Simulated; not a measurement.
# Sc6Si6Ni3Ru, PBE: a self-consistent calculation at fixed positions

Program: an electronic-structure code (development build), plane waves with its own PAW datasets. The cell is a crystal's, with a point defect. It was generated, and needn't be a real material.

## Input

Lengths are in Å, energies in eV and positions fractional. Keys for the starting density, mixing and convergence are left out.

```yaml
crystal:
  lattice:
    - [3.973089, 0.008832, -0.006676]
    - [1.975798, -4.813855, 0.007551]
    - [0.021987, 0.029472, -13.036592]
  atoms:
    - { symbol: Sc, position: [0.367914, 0.299798, 0.755998] }
    - { symbol: Sc, position: [0.604887, 0.730475, 0.252809] }
    - { symbol: Si, position: [0.378487, 0.218609, 0.962494] }
    - { symbol: Si, position: [0.654198, 0.786584, 0.46547] }
    - { symbol: Si, position: [0.596637, 0.791414, 0.029693] }
    - { symbol: Si, position: [0.396894, 0.285879, 0.537929] }
    - { symbol: Sc, position: [0.13254, 0.797887, 0.903999] }
    - { symbol: Sc, position: [0.869163, 0.164702, 0.382312] }
    - { symbol: Sc, position: [0.923094, 0.123444, 0.109565] }
    - { symbol: Sc, position: [0.088199, 0.87565, 0.621655] }
    - { symbol: Ni, position: [0.131512, 0.602762, 0.406734] }
    - { symbol: Ni, position: [0.769866, 0.467559, 0.897017] }
    - { symbol: Ru, position: [0.816076, 0.405676, 0.587415] }
    - { symbol: Ni, position: [0.169798, 0.610831, 0.083621] }
    - { symbol: Si, position: [0.696165, 0.665423, 0.759943] }
    - { symbol: Si, position: [0.347374, 0.33359, 0.256146] }
kpoints:
  mp_grid: { grid: [5, 4, 2], shift: [0.0, 0.5, 0.0] }
magnetization:
  spin_polarized: false
scf:
  occupations: { method: fermi_dirac }
  lower_state_search: "off"
hamiltonian:
  pseudopotentials: { kind: paw }
  xc: pbe
basis:
  ecutwfc: 420
```

## Result

- Free energy: -40037.3056 eV per cell, -2502.3316 eV per atom (its zero depends on the PAW datasets)
- Energy extrapolated to zero smearing: -40037.1540 eV per cell
- Valence electrons: 160
- k-points at the start of the run: 20
- Spin: not polarised

Electrons near each atom are the smooth valence density's integral over a sphere (radii in Å: Sc 1.40, Si 1.40, Ni 1.38, Ru 1.40). The spheres may overlap, only waves up to 11 Å⁻¹ are summed, and the values aren't ionic charges.

| Atom | Electrons |
|---|---|
| Sc 1 | 9.67 |
| Sc 2 | 9.59 |
| Si 3 | 3.75 |
| Si 4 | 4.16 |
| Si 5 | 4.04 |
| Si 6 | 4.32 |
| Sc 7 | 9.98 |
| Sc 8 | 9.74 |
| Sc 9 | 9.70 |
| Sc 10 | 9.66 |
| Ni 11 | 18.24 |
| Ni 12 | 18.27 |
| Ru 13 | 15.76 |
| Ni 14 | 18.05 |
| Si 15 | 3.91 |
| Si 16 | 3.52 |

Long-wave Fourier components of the smooth valence density, as its integral over the cell times exp(-iG·r), in electrons:

| h k l | d, Å | Re | Im |
|---|---|---|---|
| 0 0 1 | 13.036 | 3.19 | -0.15 |
| 0 0 2 | 6.518 | 18.5 | 5.80 |
| 0 1 0 | 4.818 | -37.5 | 10.6 |
| 0 1 -1 | 4.526 | -16.1 | 12.1 |
| 0 1 1 | 4.513 | 9.76 | 2.55 |
| 0 0 3 | 4.346 | 2.17 | -3.20 |
| 0 1 -2 | 3.883 | -7.26 | 17.0 |
| 0 1 2 | 3.866 | -13.3 | -5.92 |
| 1 0 0 | 3.679 | 29.0 | 0.24 |
| 1 1 0 | 3.667 | 18.4 | 5.66 |
| 1 0 1 | 3.545 | -11.4 | -7.84 |
| 1 0 -1 | 3.536 | 3.20 | 1.91 |
| 1 1 1 | 3.532 | 16.8 | -1.56 |
| 1 1 -1 | 3.529 | -11.3 | -2.37 |

This state isn't known to be the ground state.
